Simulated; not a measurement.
# Se2TlNi2, PBE: a self-consistent calculation at fixed positions

Program: an electronic-structure code (development build), plane waves with its own PAW datasets. The cell is a slab in vacuum. It was generated, and needn't be a real material.

## Input

Lengths are in Å, energies in eV and positions fractional. Keys for the starting density, mixing and convergence are left out.

```yaml
crystal:
  lattice:
    - [3.922278, 0.0, 0.0]
    - [2.023418, 6.843961, 0.0]
    - [0.0, 0.0, 11.669518]
  atoms:
    - { symbol: Se, position: [0.366171, 0.330855, 0.082148] }
    - { symbol: Se, position: [0.555455, 0.804076, 0.184938] }
    - { symbol: Tl, position: [0.914274, 0.130041, 0.294951] }
    - { symbol: Ni, position: [0.164205, 0.595415, 0.199575] }
    - { symbol: Ni, position: [0.677967, 0.547252, 0.049675] }
kpoints:
  mp_grid: { grid: [5, 3, 1], shift: [0.0, 0.5, 0.0] }
magnetization:
  spin_polarized: false
scf:
  occupations: { method: fermi_dirac }
  lower_state_search: "off"
hamiltonian:
  pseudopotentials: { kind: paw }
  xc: pbe
basis:
  ecutwfc: 420
```

## Result

- Free energy: -34061.0738 eV per cell, -6812.2148 eV per atom (its zero depends on the PAW datasets)
- Energy extrapolated to zero smearing: -34060.9705 eV per cell
- Valence electrons: 81
- k-points at the start of the run: 8
- Spin: not polarised

Electrons near each atom are the smooth valence density's integral over a sphere (radii in Å: Se 1.40, Tl 1.40, Ni 1.38). The spheres may overlap, only waves up to 11 Å⁻¹ are summed, and the values aren't ionic charges.

| Atom | Electrons |
|---|---|
| Se 1 | 15.04 |
| Se 2 | 15.01 |
| Tl 3 | 11.12 |
| Ni 4 | 17.55 |
| Ni 5 | 17.46 |

Long-wave Fourier components of the smooth valence density, as the integral over the cell of the density times exp(-iG·r), in electrons:

| h k l | d, Å | Re | Im |
|---|---|---|---|
| 0 0 1 | 11.669 | 38.6 | -55.9 |
| 0 1 0 | 6.844 | -24.7 | 7.36 |
| 0 1 1 | 5.904 | -16.3 | 14.1 |
| 0 1 -1 | 5.904 | -34.6 | -5.80 |
| 0 0 2 | 5.835 | -11.4 | -36.4 |
| 0 1 2 | 4.440 | -2.64 | 10.2 |
| 0 1 -2 | 4.440 | -24.2 | -34.2 |
| 0 0 3 | 3.890 | -8.33 | -5.96 |
| 1 1 0 | 3.780 | -0.51 | -0.02 |
| 1 0 0 | 3.761 | -11.5 | -0.10 |
| 1 1 1 | 3.596 | -1.85 | -2.39 |
| 1 1 -1 | 3.596 | -10.5 | -2.23 |
| 1 0 1 | 3.580 | -21.7 | 3.72 |
| 1 0 -1 | 3.580 | -12.6 | -1.33 |

This state isn't known to be the ground state. Spin polarisation was switched off, and a magnetic state may lie much lower.
